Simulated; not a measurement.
# Sn2Yb2, PBE: a self-consistent calculation at fixed positions

Program: an electronic-structure code (development build), plane waves with its own PAW datasets. The cell matches entry 1541076 of the Crystallography Open Database, at 0.971 times its volume per atom.

## Input

Lengths are in Å, energies in eV and positions fractional. Keys for the starting density, mixing and convergence are left out.

```yaml
crystal:
  lattice:
    - [4.912054, 0.0, 0.0]
    - [0.0, 4.912054, 0.0]
    - [0.0, 0.0, 4.357467]
  atoms:
    - { symbol: Sn, position: [0.0, 0.0, 0.0] }
    - { symbol: Sn, position: [0.5, 0.5, 0.0] }
    - { symbol: Yb, position: [0.0, 0.5, 0.5] }
    - { symbol: Yb, position: [0.5, 0.0, 0.5] }
kpoints:
  mp_grid: { grid: [4, 4, 4], shift: [0.5, 0.5, 0.5] }
magnetization:
  spin_polarized: false
scf:
  occupations: { method: fermi_dirac }
  lower_state_search: "off"
hamiltonian:
  pseudopotentials: { kind: paw }
  xc: pbe
basis:
  ecutwfc: 420
```

## Result

- Free energy: -39641.0285 eV per cell, -9910.2571 eV per atom (its zero depends on the PAW datasets)
- Energy extrapolated to zero smearing: -39640.9567 eV per cell
- Valence electrons: 76
- k-points at the start of the run: 6
- Spin: not polarised

Electrons near each atom are the smooth valence density's integral over a sphere (radii in Å: Sn 1.40, Yb 1.40). The spheres may overlap, only waves up to 11 Å⁻¹ are summed, and the values aren't ionic charges.

| Atom | Electrons |
|---|---|
| Sn 1 | 12.30 |
| Sn 2 | 12.30 |
| Yb 3 | 22.07 |
| Yb 4 | 22.07 |

Long-wave Fourier components of the smooth valence density, as its integral over the cell times exp(-iG·r), in electrons:

| h k l | d, Å | Re | Im |
|---|---|---|---|
| 0 0 1 | 4.357 | -18.0 | 0.00 |
| 1 1 0 | 3.473 | -17.1 | 0.00 |
| 1 -1 0 | 3.473 | -17.1 | 0.00 |
| 1 1 1 | 2.716 | 45.7 | 0.00 |
| 1 1 -1 | 2.716 | 45.7 | 0.00 |
| 1 -1 1 | 2.716 | 45.7 | 0.00 |
| 1 -1 -1 | 2.716 | 45.7 | 0.00 |
| 0 2 0 | 2.456 | 42.2 | 0.00 |
| 2 0 0 | 2.456 | 42.2 | 0.00 |
| 0 0 2 | 2.179 | 37.4 | 0.00 |
| 0 2 1 | 2.140 | -14.4 | 0.00 |
| 0 2 -1 | 2.140 | -14.4 | 0.00 |
| 2 0 1 | 2.140 | -14.4 | 0.00 |
| 2 0 -1 | 2.140 | -14.4 | 0.00 |

This state isn't known to be the ground state.
